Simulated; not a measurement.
# Dy2CuO6W, PBE: a self-consistent calculation at fixed positions

Program: an electronic-structure code (development build), plane waves with its own PAW datasets. The cell is a known structure type with other elements put in, at an estimated volume. It was generated, and needn't be a real material.

## Input

Lengths are in Å, energies in eV and positions fractional. Keys for the starting density, mixing and convergence are left out.

```yaml
crystal:
  lattice:
    - [0.0, 5.284278, 0.0]
    - [5.284278, 0.0, 0.0]
    - [2.642139, 2.642139, -4.095583]
  atoms:
    - { symbol: Dy, position: [0.75, 0.25, 0.5] }
    - { symbol: Dy, position: [0.25, 0.75, 0.5] }
    - { symbol: Cu, position: [0.0, 0.0, 0.0] }
    - { symbol: O, position: [0.276, 0.276, 0.448] }
    - { symbol: O, position: [0.724, 0.724, 0.552] }
    - { symbol: W, position: [0.5, 0.5, 0.0] }
    - { symbol: O, position: [0.213, 0.289, 0.0] }
    - { symbol: O, position: [0.289, 0.787, 0.0] }
    - { symbol: O, position: [0.787, 0.711, 0.0] }
    - { symbol: O, position: [0.711, 0.213, 0.0] }
kpoints:
  mp_grid: { grid: [4, 4, 5], shift: [0.5, 0.5, 0.5] }
magnetization:
  spin_polarized: false
scf:
  occupations: { method: cold, width: 0.2595 }
  lower_state_search: "off"
hamiltonian:
  pseudopotentials: { kind: paw }
  xc: pbe
basis:
  ecutwfc: 420
```

## Result

- Free energy: -41623.9508 eV per cell, -4162.3951 eV per atom (its zero depends on the PAW datasets)
- Energy extrapolated to zero smearing: -41623.7648 eV per cell
- Valence electrons: 109
- k-points at the start of the run: 40
- Spin: not polarised

Electrons near each atom are the smooth valence density's integral over a sphere (radii in Å: Dy 1.40, Cu 1.40, O 0.95, W 1.40). The spheres may overlap, only waves up to 11 Å⁻¹ are summed, and the values aren't ionic charges.

| Atom | Electrons |
|---|---|
| Dy 1 | 17.82 |
| Dy 2 | 17.82 |
| Cu 3 | 19.60 |
| O 4 | 5.82 |
| O 5 | 5.82 |
| W 6 | 14.27 |
| O 7 | 5.81 |
| O 8 | 5.81 |
| O 9 | 5.81 |
| O 10 | 5.81 |

Long-wave Fourier components of the smooth valence density, as its integral over the cell times exp(-iG·r), in electrons:

| h k l | d, Å | Re | Im |
|---|---|---|---|
| 0 1 0 | 4.440 | 4.79 | 0.00 |
| 0 1 1 | 4.440 | 4.79 | 0.00 |
| 1 0 0 | 4.440 | 4.79 | 0.00 |
| 1 0 1 | 4.440 | 4.79 | 0.00 |
| 0 0 1 | 4.096 | 6.31 | 0.00 |
| 1 1 1 | 3.736 | 4.51 | 0.00 |
| 1 -1 0 | 3.736 | 4.51 | 0.00 |
| 1 1 0 | 2.760 | 35.4 | 0.00 |
| 1 1 2 | 2.760 | 35.4 | 0.00 |
| 1 -1 1 | 2.760 | 35.4 | 0.00 |
| 1 -1 -1 | 2.760 | 35.4 | 0.00 |
| 0 2 1 | 2.642 | 36.7 | 0.00 |
| 2 0 1 | 2.642 | 36.7 | 0.00 |
| 0 1 2 | 2.426 | 11.0 | 0.00 |

This state isn't known to be the ground state.
